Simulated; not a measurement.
# GaSb, r2SCAN with spin-orbit coupling: a self-consistent calculation at fixed positions

Program: an electronic-structure code (development build), plane waves with its own PAW datasets. The cell is strained, with displaced atoms. It was generated, and needn't be a real material.

## Input

Lengths are in Å, energies in eV and positions fractional. Keys for the starting density, mixing and convergence are left out.

```yaml
crystal:
  lattice:
    - [0.042782, 3.015254, 3.086015]
    - [2.979104, 0.079296, 3.049501]
    - [2.990887, 2.990523, 0.067513]
  atoms:
    - { symbol: Ga, position: [0.989172, 0.975941, 0.019154] }
    - { symbol: Sb, position: [0.203392, 0.301549, 0.235831] }
kpoints:
  mp_grid: { grid: [5, 5, 5], shift: [0.0, 0.5, 0.5] }
magnetization:
  noncollinear: true
  spin_orbit: true
scf:
  occupations: { method: gaussian, width: 0.1518 }
hamiltonian:
  pseudopotentials: { kind: paw_fr }
  xc: r2scan
basis:
  ecutwfc: 500
```

## Result

- Free energy: -10276.0089 eV per cell, -5138.0045 eV per atom (its zero depends on the PAW datasets)
- Energy extrapolated to zero smearing: -10276.0089 eV per cell
- Valence electrons: 28
- k-points at the start of the run: 63
- Spin: spinor wavefunctions, with every site's spin moment under 0.01 μB

Electrons near each atom are the smooth valence density's integral over a sphere (radii in Å: Ga 1.40, Sb 1.40). The spheres may overlap, only waves up to 11 Å⁻¹ are summed, and the values aren't ionic charges.

| Atom | Electrons |
|---|---|
| Ga 1 | 12.29 |
| Sb 2 | 13.36 |

Long-wave Fourier components of the smooth valence density, as its integral over the cell times exp(-iG·r), in electrons:

| h k l | d, Å | Re | Im |
|---|---|---|---|
| 1 1 1 | 3.521 | 9.22 | 11.0 |
| 1 0 0 | 3.454 | 12.6 | -8.82 |
| 0 0 1 | 3.418 | 10.5 | -11.0 |
| 0 1 0 | 3.399 | 6.47 | -7.89 |
| 1 1 0 | 3.033 | -0.07 | 2.26 |
| 0 1 1 | 2.963 | 0.45 | 2.33 |
| 1 0 1 | 2.962 | 0.83 | -3.73 |
| 2 1 1 | 2.156 | 13.2 | 3.41 |
| 1 2 1 | 2.130 | 13.1 | 0.17 |
| 1 1 2 | 2.114 | 13.4 | 0.76 |
| 1 0 -1 | 2.109 | 13.2 | 2.61 |
| 0 1 -1 | 2.083 | 12.4 | -0.51 |
| 1 -1 0 | 2.076 | 12.0 | 2.90 |
| 2 2 1 | 1.847 | 6.22 | -3.17 |

This state isn't known to be the ground state.
